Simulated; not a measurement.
# Nd4Hg2, PBE: a self-consistent calculation at fixed positions

Program: an electronic-structure code (development build), plane waves with its own PAW datasets. The cell is a known structure type with other elements put in, then strained and with its atoms displaced. It was generated, and needn't be a real material.

## Input

Lengths are in Å, energies in eV and positions fractional. Keys for the starting density, mixing and convergence are left out.

```yaml
crystal:
  lattice:
    - [5.230988, -0.004864, -0.007771]
    - [-2.619706, 4.636889, 0.022102]
    - [-0.009666, 0.026165, 6.550243]
  atoms:
    - { symbol: Nd, position: [0.343441, 0.685322, 0.750757] }
    - { symbol: Nd, position: [0.676262, 0.317365, 0.241114] }
    - { symbol: Hg, position: [0.358754, 0.697787, 0.306762] }
    - { symbol: Hg, position: [0.678844, 0.257287, 0.740532] }
    - { symbol: Nd, position: [0.016317, 0.999826, 0.01335] }
    - { symbol: Nd, position: [0.994068, 0.999872, 0.494767] }
kpoints:
  mp_grid: { grid: [4, 4, 3], shift: [0.5, 0.5, 0.0] }
magnetization:
  spin_polarized: false
scf:
  occupations: { method: fermi_dirac }
  lower_state_search: "off"
hamiltonian:
  pseudopotentials: { kind: paw }
  xc: pbe
basis:
  ecutwfc: 420
```

## Result

- Free energy: -56945.4663 eV per cell, -9490.9110 eV per atom (its zero depends on the PAW datasets)
- Energy extrapolated to zero smearing: -56944.4449 eV per cell
- Valence electrons: 96
- k-points at the start of the run: 24
- Spin: not polarised

Electrons near each atom are the smooth valence density's integral over a sphere (radii in Å: Nd 1.40, Hg 1.40). The spheres may overlap, only waves up to 11 Å⁻¹ are summed, and the values aren't ionic charges.

| Atom | Electrons |
|---|---|
| Nd 1 | 11.71 |
| Nd 2 | 11.65 |
| Hg 3 | 18.79 |
| Hg 4 | 18.81 |
| Nd 5 | 11.66 |
| Nd 6 | 11.68 |

Long-wave Fourier components of the smooth valence density, as its integral over the cell times exp(-iG·r), in electrons:

| h k l | d, Å | Re | Im |
|---|---|---|---|
| 0 0 1 | 6.550 | -6.69 | -0.26 |
| 0 1 0 | 4.634 | 5.85 | -0.76 |
| 1 -1 0 | 4.559 | -14.8 | 6.03 |
| 1 0 0 | 4.552 | -7.49 | 2.01 |
| 0 1 1 | 3.797 | 13.8 | -1.49 |
| 0 1 -1 | 3.769 | -10.9 | -7.29 |
| 1 -1 -1 | 3.753 | -2.01 | 0.44 |
| 1 0 1 | 3.740 | -6.23 | 2.86 |
| 1 0 -1 | 3.736 | 12.8 | 1.94 |
| 1 -1 1 | 3.731 | 8.21 | -11.3 |
| 0 0 2 | 3.275 | -23.6 | 5.71 |
| 0 1 2 | 2.685 | 9.79 | 0.42 |
| 1 -1 -2 | 2.668 | 39.1 | 0.26 |
| 0 1 -2 | 2.665 | 27.4 | 5.64 |

This state isn't known to be the ground state.
